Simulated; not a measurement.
# Te4Sr2, PBE with spin-orbit coupling: a self-consistent calculation at fixed positions

Program: an electronic-structure code (development build), plane waves with its own PAW datasets. The cell is a known structure type with other elements put in, then strained and with its atoms displaced. It was generated, and needn't be a real material.

## Input

Lengths are in Å, energies in eV and positions fractional. Keys for the starting density, mixing and convergence are left out.

```yaml
crystal:
  lattice:
    - [4.453402, 0.003045, 0.011255]
    - [0.003045, 4.492824, 0.012186]
    - [0.022708, 0.024587, 8.996556]
  atoms:
    - { symbol: Te, position: [0.968778, 0.005646, 0.994822] }
    - { symbol: Te, position: [0.528597, 0.48436, 0.993595] }
    - { symbol: Te, position: [0.498377, 0.987346, 0.616023] }
    - { symbol: Te, position: [0.954101, 0.479491, 0.367019] }
    - { symbol: Sr, position: [0.49064, 0.046068, 0.267602] }
    - { symbol: Sr, position: [0.990236, 0.509121, 0.757214] }
kpoints:
  mp_grid: { grid: [4, 4, 2], shift: [0.0, 0.0, 0.5] }
magnetization:
  noncollinear: true
  spin_orbit: true
scf:
  occupations: { method: fermi_dirac, width: 0.0612 }
hamiltonian:
  pseudopotentials: { kind: paw_fr }
  xc: pbe
basis:
  ecutwfc: 420
```

## Result

- Free energy: -35025.1496 eV per cell, -5837.5249 eV per atom (its zero depends on the PAW datasets)
- Energy extrapolated to zero smearing: -35025.1274 eV per cell
- Valence electrons: 84
- k-points at the start of the run: 16
- Spin: spinor wavefunctions, with every site's spin moment under 0.01 μB

Electrons near each atom are the smooth valence density's integral over a sphere (radii in Å: Te 1.40, Sr 1.40). The spheres may overlap, only waves up to 11 Å⁻¹ are summed, and the values aren't ionic charges.

| Atom | Electrons |
|---|---|
| Te 1 | 14.16 |
| Te 2 | 14.17 |
| Te 3 | 14.10 |
| Te 4 | 14.13 |
| Sr 5 | 8.14 |
| Sr 6 | 8.15 |

Long-wave Fourier components of the smooth valence density, as its integral over the cell times exp(-iG·r), in electrons:

| h k l | d, Å | Re | Im |
|---|---|---|---|
| 0 0 1 | 8.996 | 7.95 | 0.00 |
| 0 0 2 | 4.498 | 11.3 | 3.92 |
| 0 1 0 | 4.493 | -0.14 | -3.79 |
| 1 0 0 | 4.453 | -0.55 | 7.96 |
| 0 1 1 | 4.028 | -5.62 | 3.19 |
| 0 1 -1 | 4.011 | 1.98 | -5.24 |
| 1 0 1 | 3.999 | 3.78 | -1.65 |
| 1 0 -1 | 3.983 | 0.49 | 6.13 |
| 0 1 2 | 3.188 | 4.87 | -19.1 |
| 1 0 2 | 3.173 | -5.31 | 21.7 |
| 0 1 -2 | 3.170 | 0.01 | 19.1 |
| 1 1 0 | 3.165 | -8.89 | -2.97 |
| 1 -1 0 | 3.161 | -9.87 | -3.59 |
| 1 0 -2 | 3.157 | 0.97 | -15.1 |

This state isn't known to be the ground state.
